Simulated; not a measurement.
# Fe2Ga, a composed functional: a self-consistent calculation at fixed positions

Program: an electronic-structure code (development build), plane waves with its own PAW datasets. The cell is a crystal's, with a point defect. It was generated, and needn't be a real material.

## Input

Lengths are in Å, energies in eV and positions fractional. Keys for the starting density, mixing and convergence are left out.

```yaml
crystal:
  lattice:
    - [-0.025111, 2.865945, 2.844593]
    - [2.842212, -0.016523, 2.836005]
    - [2.828761, 2.843906, -0.003072]
  atoms:
    - { symbol: Fe, position: [0.236261, 0.259798, 0.237398], spin: -4.0 }
    - { symbol: Fe, position: [0.755928, 0.75871, 0.75445], spin: 4.0 }
    - { symbol: Ga, position: [0.488049, 0.486385, 0.506403] }
kpoints:
  mp_grid: { grid: [3, 3, 3], shift: [0, 0, 0] }
magnetization:
  spin_polarized: true
scf:
  occupations: { method: fermi_dirac }
hamiltonian:
  pseudopotentials: { kind: paw }
  xc: { preset: r2scan0, exx: 0.064 }
basis:
  ecutwfc: 500
```

## Result

The hybrid ran on the mesh above. Its free energy and density were then corrected to a 5×5×6 mesh, by adding the change that an r2SCAN run showed between the two meshes.

- Free energy: -12759.4044 eV per cell, -4253.1348 eV per atom (its zero depends on the PAW datasets)
- Valence electrons: 45
- k-points at the start of the run: 14
- Spin: collinear
- Total spin moment of the cell: about -5.5 μB

Electrons near each atom are the smooth valence density's integral over a sphere (radii in Å: Fe 1.40, Ga 1.40). The spheres may overlap, only waves up to 11 Å⁻¹ are summed, and the values aren't ionic charges. The spin moments are the program's own, from other spheres that don't overlap.

| Atom | Electrons | Spin moment, μB |
|---|---|---|
| Fe 1 | 15.44 | -2.98 |
| Fe 2 | 15.45 | -2.98 |
| Ga 3 | 12.58 | 0.18 |

Long-wave Fourier components of the smooth valence density, as its integral over the cell times exp(-iG·r), in electrons:

| h k l | d, Å | Re | Im |
|---|---|---|---|
| 1 0 0 | 3.313 | -8.05 | -0.69 |
| 0 1 0 | 3.300 | -9.60 | -0.82 |
| 0 0 1 | 3.280 | -8.22 | 0.42 |
| 1 1 1 | 3.275 | -12.1 | -1.13 |
| 1 0 1 | 2.863 | -13.0 | -0.79 |
| 0 1 1 | 2.848 | -13.1 | 1.13 |
| 1 1 0 | 2.842 | -13.2 | 2.18 |
| 1 -1 0 | 2.033 | 23.9 | 1.33 |
| 2 1 1 | 2.019 | 23.5 | 1.63 |
| 1 0 -1 | 2.016 | 23.7 | 0.78 |
| 0 1 -1 | 2.015 | 23.7 | -0.54 |
| 1 2 1 | 2.007 | 23.5 | 0.32 |
| 1 1 2 | 2.006 | 23.5 | 0.84 |
| 2 0 1 | 1.732 | -8.57 | -0.85 |

This state isn't known to be the ground state.
